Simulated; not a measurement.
# TeNi2O6, r2SCAN +U: a self-consistent calculation at fixed positions

Program: an electronic-structure code (development build), plane waves with its own PAW datasets. The cell is a crystal's, with a point defect. It was generated, and needn't be a real material.

## Input

Lengths are in Å, energies in eV and positions fractional. Keys for the starting density, mixing and convergence are left out.

```yaml
crystal:
  lattice:
    - [2.508024, 4.549969, -0.003327]
    - [-2.436104, 4.508446, -0.071105]
    - [-2.399194, 1.450369, 4.721093]
  atoms:
    - { symbol: Te, position: [0.684483, 0.620927, 0.088078] }
    - { symbol: Ni, position: [0.522326, 0.031029, 0.515736] }
    - { symbol: Ni, position: [0.199775, 0.56085, 0.594686] }
    - { symbol: O, position: [0.896984, 0.503987, 0.847144] }
    - { symbol: O, position: [0.650071, 0.987385, 0.86749] }
    - { symbol: O, position: [0.231537, 0.781729, 0.819081] }
    - { symbol: O, position: [0.439956, 0.700227, 0.328016] }
    - { symbol: O, position: [0.850325, 0.108136, 0.360008] }
    - { symbol: O, position: [0.123517, 0.469061, 0.341629] }
kpoints:
  mp_grid: { grid: [4, 5, 4], shift: [0.5, 0.5, 0.0] }
magnetization:
  spin_polarized: true
scf:
  occupations: { method: fermi_dirac }
hamiltonian:
  pseudopotentials: { kind: paw }
  xc: r2scan
  hubbard:
    projectors: all-electron-ortho-atomic
    sites: [{ species: Ni, l: d, u: 3.08, j: 0.85 }]
total_charge: 1
basis:
  ecutwfc: 500
```

## Result

- Free energy: -22090.1470 eV per cell, -2454.4608 eV per atom (its zero depends on the PAW datasets)
- Energy extrapolated to zero smearing: -22090.0855 eV per cell
- Valence electrons: 87
- k-points at the start of the run: 40
- Spin: collinear
- Total spin moment of the cell: about 1.0 μB

Electrons near each atom are the smooth valence density's integral over a sphere (radii in Å: Te 1.40, Ni 1.38, O 0.95). The spheres may overlap, only waves up to 11 Å⁻¹ are summed, and the values aren't ionic charges. The spin moments are the program's own, from other spheres that don't overlap.

| Atom | Electrons | Spin moment, μB |
|---|---|---|
| Te 1 | 15.68 | 0.01 |
| Ni 2 | 17.60 | 1.55 |
| Ni 3 | 17.76 | 1.40 |
| O 4 | 5.71 | -0.31 |
| O 5 | 5.95 | -0.08 |
| O 6 | 5.30 | -0.89 |
| O 7 | 5.68 | -0.17 |
| O 8 | 5.56 | -0.38 |
| O 9 | 5.66 | -0.29 |

Long-wave Fourier components of the smooth valence density, as its integral over the cell times exp(-iG·r), in electrons:

| h k l | d, Å | Re | Im |
|---|---|---|---|
| 0 0 1 | 4.766 | -18.0 | 3.76 |
| 1 1 0 | 4.338 | -15.7 | 9.99 |
| 1 0 0 | 4.197 | -11.2 | -0.85 |
| 0 1 1 | 4.090 | -10.7 | 8.60 |
| 1 1 1 | 3.797 | -9.03 | -28.4 |
| 0 1 0 | 3.742 | -8.48 | 15.8 |
| 1 0 -1 | 3.702 | -4.09 | 16.4 |
| 1 1 -1 | 2.829 | 17.0 | -18.8 |
| 1 0 1 | 2.788 | 14.1 | 20.4 |
| 0 1 2 | 2.710 | 13.0 | 11.0 |
| 2 1 0 | 2.596 | 26.3 | -4.14 |
| 1 2 1 | 2.557 | 16.9 | -3.08 |
| 1 -1 -1 | 2.471 | 18.6 | -0.90 |
| 0 1 -1 | 2.417 | -3.24 | 5.00 |

This state isn't known to be the ground state.
